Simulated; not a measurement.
# Ca2H2I2, RPBE: a self-consistent calculation at fixed positions

Program: an electronic-structure code (development build), plane waves with its own PAW datasets. The cell is a slab in vacuum. It was generated, and needn't be a real material.

## Input

Lengths are in Å, energies in eV and positions fractional. Keys for the starting density, mixing and convergence are left out.

```yaml
crystal:
  lattice:
    - [4.121929, 0.0, 0.0]
    - [0.055892, -4.088178, 0.0]
    - [0.0, 0.0, 17.945173]
  atoms:
    - { symbol: Ca, position: [0.560899, 0.062226, 0.300136] }
    - { symbol: Ca, position: [0.06322, 0.501877, 0.172866] }
    - { symbol: H, position: [0.009779, 0.105667, 0.243905] }
    - { symbol: H, position: [0.591424, 0.561998, 0.268438] }
    - { symbol: I, position: [0.588371, 0.000972, 0.08921] }
    - { symbol: I, position: [0.07304, 0.553924, 0.403387] }
kpoints:
  mp_grid: { grid: [5, 5, 1], shift: [0.5, 0.5, 0.0] }
magnetization:
  spin_polarized: false
scf:
  occupations: { method: fermi_dirac, width: 0.0249 }
  lower_state_search: "off"
hamiltonian:
  pseudopotentials: { kind: paw }
  xc: rpbe
basis:
  ecutwfc: 420
```

## Result

- Free energy: -18724.2205 eV per cell, -3120.7034 eV per atom (its zero depends on the PAW datasets)
- Energy extrapolated to zero smearing: -18724.2205 eV per cell
- Valence electrons: 56
- k-points at the start of the run: 13
- Spin: not polarised

Electrons near each atom are the smooth valence density's integral over a sphere (radii in Å: Ca 1.40, H 0.66, I 1.40). The spheres may overlap, only waves up to 11 Å⁻¹ are summed, and the values aren't ionic charges.

| Atom | Electrons |
|---|---|
| Ca 1 | 8.43 |
| Ca 2 | 8.38 |
| H 3 | 0.69 |
| H 4 | 0.67 |
| I 5 | 15.16 |
| I 6 | 15.11 |

Long-wave Fourier components of the smooth valence density, as the integral over the cell of the density times exp(-iG·r), in electrons:

| h k l | d, Å | Re | Im |
|---|---|---|---|
| 0 0 1 | 17.945 | 1.77 | -38.3 |
| 0 0 2 | 8.973 | -1.97 | -1.31 |
| 0 0 3 | 5.982 | 0.77 | -21.1 |
| 0 0 4 | 4.486 | -16.8 | -2.10 |
| 1 0 0 | 4.122 | 0.71 | 1.46 |
| 0 1 0 | 4.088 | 0.07 | 1.34 |
| 1 0 1 | 4.017 | -12.3 | 7.62 |
| 1 0 -1 | 4.017 | -14.1 | 8.54 |
| 0 1 1 | 3.986 | 14.9 | -2.43 |
| 0 1 -1 | 3.986 | 15.5 | -2.95 |
| 1 0 2 | 3.745 | 7.71 | 10.4 |
| 1 0 -2 | 3.745 | -6.45 | -10.6 |
| 0 1 2 | 3.720 | -2.17 | -9.13 |
| 0 1 -2 | 3.720 | 2.60 | 16.2 |

This state isn't known to be the ground state.
